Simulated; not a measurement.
# La2Pd2K2O6F, r2SCAN: a self-consistent calculation at fixed positions

Program: an electronic-structure code (development build), plane waves with its own PAW datasets. The cell is a crystal's, with a point defect. It was generated, and needn't be a real material.

## Input

Lengths are in Å, energies in eV and positions fractional. Keys for the starting density, mixing and convergence are left out.

```yaml
crystal:
  lattice:
    - [0.074745, 4.073079, 0.065686]
    - [6.534563, -1.910621, -0.190105]
    - [2.133073, -0.080508, -7.235332]
  atoms:
    - { symbol: La, position: [0.648402, 0.302498, 0.912698] }
    - { symbol: La, position: [0.353444, 0.696683, 0.086082] }
    - { symbol: Pd, position: [0.004545, 0.009089, 0.229691] }
    - { symbol: Pd, position: [0.993467, 0.98188, 0.778136] }
    - { symbol: K, position: [0.362927, 0.720594, 0.56113] }
    - { symbol: K, position: [0.633999, 0.284794, 0.431346] }
    - { symbol: O, position: [0.834312, 0.6689, 0.861852] }
    - { symbol: O, position: [0.163807, 0.330393, 0.134917] }
    - { symbol: O, position: [0.49877, 0.988706, 0.798738] }
    - { symbol: O, position: [0.504441, 0.012511, 0.200687] }
    - { symbol: O, position: [0.150157, 0.305791, 0.713755] }
    - { symbol: O, position: [0.849199, 0.699332, 0.283873] }
    - { symbol: F, position: [0.089364, 0.108658, 0.504082] }
kpoints:
  mp_grid: { grid: [5, 3, 3], shift: [0.5, 0.5, 0.5] }
magnetization:
  spin_polarized: false
scf:
  occupations: { method: fermi_dirac }
  lower_state_search: "off"
hamiltonian:
  pseudopotentials: { kind: paw }
  xc: r2scan
total_charge: 1
basis:
  ecutwfc: 500
```

## Result

- Free energy: -33825.3403 eV per cell, -2601.9493 eV per atom (its zero depends on the PAW datasets)
- Energy extrapolated to zero smearing: -33825.2310 eV per cell
- Valence electrons: 118
- k-points at the start of the run: 23
- Spin: not polarised

Electrons near each atom are the smooth valence density's integral over a sphere (radii in Å: La 1.40, Pd 1.40, K 1.40, O 0.95, F 0.96). The spheres may overlap, only waves up to 11 Å⁻¹ are summed, and the values aren't ionic charges.

| Atom | Electrons |
|---|---|
| La 1 | 8.20 |
| La 2 | 8.20 |
| Pd 3 | 17.52 |
| Pd 4 | 17.64 |
| K 5 | 7.85 |
| K 6 | 7.97 |
| O 7 | 5.68 |
| O 8 | 5.66 |
| O 9 | 5.70 |
| O 10 | 5.70 |
| O 11 | 5.60 |
| O 12 | 5.64 |
| F 13 | 6.73 |

Long-wave Fourier components of the smooth valence density, as its integral over the cell times exp(-iG·r), in electrons:

| h k l | d, Å | Re | Im |
|---|---|---|---|
| 0 0 1 | 7.179 | 7.46 | -0.21 |
| 0 1 0 | 6.254 | 30.5 | -3.36 |
| 0 1 1 | 5.651 | 0.17 | 4.07 |
| 0 1 -1 | 4.130 | -1.89 | 4.08 |
| 1 0 0 | 3.923 | 18.2 | -2.97 |
| 1 -1 0 | 3.819 | 19.9 | 0.19 |
| 0 1 2 | 3.630 | -24.4 | -3.43 |
| 0 0 2 | 3.590 | -24.3 | 1.21 |
| 1 -1 -1 | 3.562 | -1.43 | -0.53 |
| 1 0 1 | 3.538 | -0.32 | 3.53 |
| 1 0 -1 | 3.354 | -0.36 | 3.09 |
| 0 2 1 | 3.255 | 0.55 | 5.45 |
| 1 -1 1 | 3.209 | -1.46 | -0.71 |
| 0 2 0 | 3.127 | 4.81 | -3.62 |

This state isn't known to be the ground state.
